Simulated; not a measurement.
# Ni2Cl4, r2SCAN: a self-consistent calculation at fixed positions

Program: an electronic-structure code (development build), plane waves with its own PAW datasets. The cell is a known structure type with other elements put in, at an estimated volume. It was generated, and needn't be a real material.

## Input

Lengths are in Å, energies in eV and positions fractional. Keys for the starting density, mixing and convergence are left out.

```yaml
crystal:
  lattice:
    - [5.66049598, 0.0, 0.0]
    - [0.0, 5.66049598, 0.0]
    - [0.0, 0.0, 3.72093652]
  atoms:
    - { symbol: Ni, position: [0.0, 0.0, 0.0], spin: 2.0 }
    - { symbol: Ni, position: [0.5, 0.5, 0.5], spin: -2.0 }
    - { symbol: Cl, position: [0.304, 0.304, 0.0] }
    - { symbol: Cl, position: [0.696, 0.696, 0.0] }
    - { symbol: Cl, position: [0.804, 0.196, 0.5] }
    - { symbol: Cl, position: [0.196, 0.804, 0.5] }
kpoints:
  mp_grid: { grid: [3, 3, 5], shift: [0.0, 0.0, 0.0] }
magnetization:
  spin_polarized: true
scf:
  occupations: { method: gaussian, width: 0.0405 }
hamiltonian:
  pseudopotentials: { kind: paw }
  xc: r2scan
basis:
  ecutwfc: 500
```

## Result

- Free energy: -16030.5826 eV per cell, -2671.7638 eV per atom (its zero depends on the PAW datasets)
- Energy extrapolated to zero smearing: -16030.5826 eV per cell
- Valence electrons: 64
- k-points at the start of the run: 12
- Spin: collinear
- Total spin moment of the cell: about 0.0 μB

Electrons near each atom are the smooth valence density's integral over a sphere (radii in Å: Ni 1.38, Cl 1.28). The spheres may overlap, only waves up to 11 Å⁻¹ are summed, and the values aren't ionic charges. The spin moments are the program's own, from other spheres that don't overlap.

| Atom | Electrons | Spin moment, μB |
|---|---|---|
| Ni 1 | 17.11 | 1.59 |
| Ni 2 | 17.11 | -1.59 |
| Cl 3 | 6.27 | -0.04 |
| Cl 4 | 6.27 | -0.04 |
| Cl 5 | 6.27 | 0.04 |
| Cl 6 | 6.27 | 0.04 |

Long-wave Fourier components of the smooth valence density, as its integral over the cell times exp(-iG·r), in electrons:

| h k l | d, Å | Re | Im |
|---|---|---|---|
| 1 1 0 | 4.003 | 31.8 | 0.00 |
| 1 -1 0 | 4.003 | 31.8 | 0.00 |
| 0 1 1 | 3.109 | 22.4 | 0.00 |
| 0 1 -1 | 3.109 | 22.4 | 0.00 |
| 1 0 1 | 3.109 | 22.4 | 0.00 |
| 1 0 -1 | 3.109 | 22.4 | 0.00 |
| 0 2 0 | 2.830 | 16.3 | 0.00 |
| 2 0 0 | 2.830 | 16.3 | 0.00 |
| 1 1 1 | 2.725 | -10.7 | 0.00 |
| 1 1 -1 | 2.725 | -10.7 | 0.00 |
| 1 -1 1 | 2.725 | 10.7 | 0.00 |
| 1 -1 -1 | 2.725 | 10.7 | 0.00 |
| 1 2 0 | 2.531 | 6.25 | 0.00 |
| 1 -2 0 | 2.531 | -6.25 | 0.00 |

This state isn't known to be the ground state.
